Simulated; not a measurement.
# As2Se2Rb2, r2SCAN: a self-consistent calculation at fixed positions

Program: an electronic-structure code (development build), plane waves with its own PAW datasets. The cell is a known structure type with other elements put in, then strained and with its atoms displaced. It was generated, and needn't be a real material.

## Input

Lengths are in Å, energies in eV and positions fractional. Keys for the starting density, mixing and convergence are left out.

```yaml
crystal:
  lattice:
    - [4.298636, 0.02906, -0.017038]
    - [0.02906, 4.431276, -0.009389]
    - [-0.035827, -0.019743, 9.040289]
  atoms:
    - { symbol: As, position: [0.027191, 0.971245, 0.010344] }
    - { symbol: As, position: [0.471052, 0.447235, 0.005629] }
    - { symbol: Se, position: [0.503398, 0.052389, 0.645099] }
    - { symbol: Se, position: [0.039501, 0.532074, 0.353354] }
    - { symbol: Rb, position: [0.489782, 0.01511, 0.273211] }
    - { symbol: Rb, position: [0.972009, 0.478529, 0.726342] }
kpoints:
  mp_grid: { grid: [4, 4, 2], shift: [0.5, 0.0, 0.5] }
magnetization:
  spin_polarized: false
scf:
  occupations: { method: fermi_dirac, width: 0.0386 }
  lower_state_search: "off"
hamiltonian:
  pseudopotentials: { kind: paw }
  xc: r2scan
basis:
  ecutwfc: 500
```

## Result

- Free energy: -27239.7678 eV per cell, -4539.9613 eV per atom (its zero depends on the PAW datasets)
- Energy extrapolated to zero smearing: -27239.7501 eV per cell
- Valence electrons: 80
- k-points at the start of the run: 16
- Spin: not polarised

Electrons near each atom are the smooth valence density's integral over a sphere (radii in Å: As 1.40, Se 1.40, Rb 1.40). The spheres may overlap, only waves up to 11 Å⁻¹ are summed, and the values aren't ionic charges.

| Atom | Electrons |
|---|---|
| As 1 | 13.62 |
| As 2 | 13.62 |
| Se 3 | 14.81 |
| Se 4 | 14.79 |
| Rb 5 | 7.59 |
| Rb 6 | 7.57 |

Long-wave Fourier components of the smooth valence density, as its integral over the cell times exp(-iG·r), in electrons:

| h k l | d, Å | Re | Im |
|---|---|---|---|
| 0 0 1 | 9.040 | 7.31 | -1.52 |
| 0 0 2 | 4.520 | 5.55 | -2.55 |
| 0 1 0 | 4.431 | 0.08 | -4.79 |
| 1 0 0 | 4.298 | -0.47 | -6.52 |
| 0 1 -1 | 3.985 | -4.86 | -8.65 |
| 0 1 1 | 3.972 | 6.07 | 7.55 |
| 1 0 -1 | 3.894 | 4.50 | 6.77 |
| 1 0 1 | 3.870 | -3.80 | -11.7 |
| 0 1 -2 | 3.171 | 6.40 | 18.7 |
| 0 1 2 | 3.158 | -5.14 | -19.2 |
| 1 0 -2 | 3.127 | -2.91 | -21.5 |
| 1 1 0 | 3.106 | -9.80 | 12.6 |
| 1 0 2 | 3.103 | 2.71 | 14.6 |
| 1 -1 0 | 3.065 | -10.5 | -8.67 |

This state isn't known to be the ground state.
